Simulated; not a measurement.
# Pb2Ag2Br2O4, r2SCAN: a self-consistent calculation at fixed positions

Program: an electronic-structure code (development build), plane waves with its own PAW datasets. The cell is a slab in vacuum. It was generated, and needn't be a real material.

## Input

Lengths are in Å, energies in eV and positions fractional. Keys for the starting density, mixing and convergence are left out.

```yaml
crystal:
  lattice:
    - [5.5506, 0.0, 0.0]
    - [-0.127274, 6.621787, 0.0]
    - [0.0, 0.0, 17.506436]
  atoms:
    - { symbol: Pb, position: [0.735478, 0.68945, 0.060307] }
    - { symbol: Pb, position: [0.257619, 0.07345, 0.129729] }
    - { symbol: Ag, position: [0.720832, 0.855025, 0.275208] }
    - { symbol: Ag, position: [0.248532, 0.553643, 0.211449] }
    - { symbol: Br, position: [0.742549, 0.292215, 0.159071] }
    - { symbol: Br, position: [0.236871, 0.462745, 0.020634] }
    - { symbol: O, position: [0.987636, 0.795117, 0.16818] }
    - { symbol: O, position: [0.50288, 0.974857, 0.028787] }
    - { symbol: O, position: [0.984505, 0.979924, 0.022899] }
    - { symbol: O, position: [0.482728, 0.785676, 0.166584] }
kpoints:
  mp_grid: { grid: [3, 3, 1], shift: [0.5, 0.5, 0.0] }
magnetization:
  spin_polarized: false
scf:
  occupations: { method: fermi_dirac }
  lower_state_search: "off"
hamiltonian:
  pseudopotentials: { kind: paw }
  xc: r2scan
basis:
  ecutwfc: 500
```

## Result

- Free energy: -46897.8086 eV per cell, -4689.7809 eV per atom (its zero depends on the PAW datasets)
- Energy extrapolated to zero smearing: -46897.6274 eV per cell
- Valence electrons: 104
- k-points at the start of the run: 5
- Spin: not polarised

Electrons near each atom are the smooth valence density's integral over a sphere (radii in Å: Pb 1.40, Ag 1.40, Br 1.40, O 0.95). The spheres may overlap, only waves up to 11 Å⁻¹ are summed, and the values aren't ionic charges.

| Atom | Electrons |
|---|---|
| Pb 1 | 11.73 |
| Pb 2 | 11.79 |
| Ag 3 | 17.77 |
| Ag 4 | 17.84 |
| Br 5 | 6.00 |
| Br 6 | 5.95 |
| O 7 | 5.46 |
| O 8 | 5.35 |
| O 9 | 5.30 |
| O 10 | 5.52 |

Long-wave Fourier components of the smooth valence density, as its integral over the cell times exp(-iG·r), in electrons:

| h k l | d, Å | Re | Im |
|---|---|---|---|
| 0 0 1 | 17.506 | 52.0 | -70.4 |
| 0 0 2 | 8.753 | -15.8 | -45.5 |
| 0 1 0 | 6.622 | 7.55 | 30.6 |
| 0 1 1 | 6.194 | 27.9 | 5.45 |
| 0 1 -1 | 6.194 | -20.0 | 11.3 |
| 0 0 3 | 5.835 | -9.36 | 2.11 |
| 1 0 0 | 5.550 | -4.22 | 0.13 |
| 1 0 1 | 5.290 | -0.60 | -1.88 |
| 1 0 -1 | 5.290 | -0.40 | -9.60 |
| 0 1 2 | 5.281 | 10.7 | -12.5 |
| 0 1 -2 | 5.281 | -0.26 | -12.7 |
| 1 0 2 | 4.687 | -9.66 | 1.73 |
| 1 0 -2 | 4.687 | 14.5 | 0.33 |
| 0 1 3 | 4.378 | -0.47 | -3.68 |

This state isn't known to be the ground state.
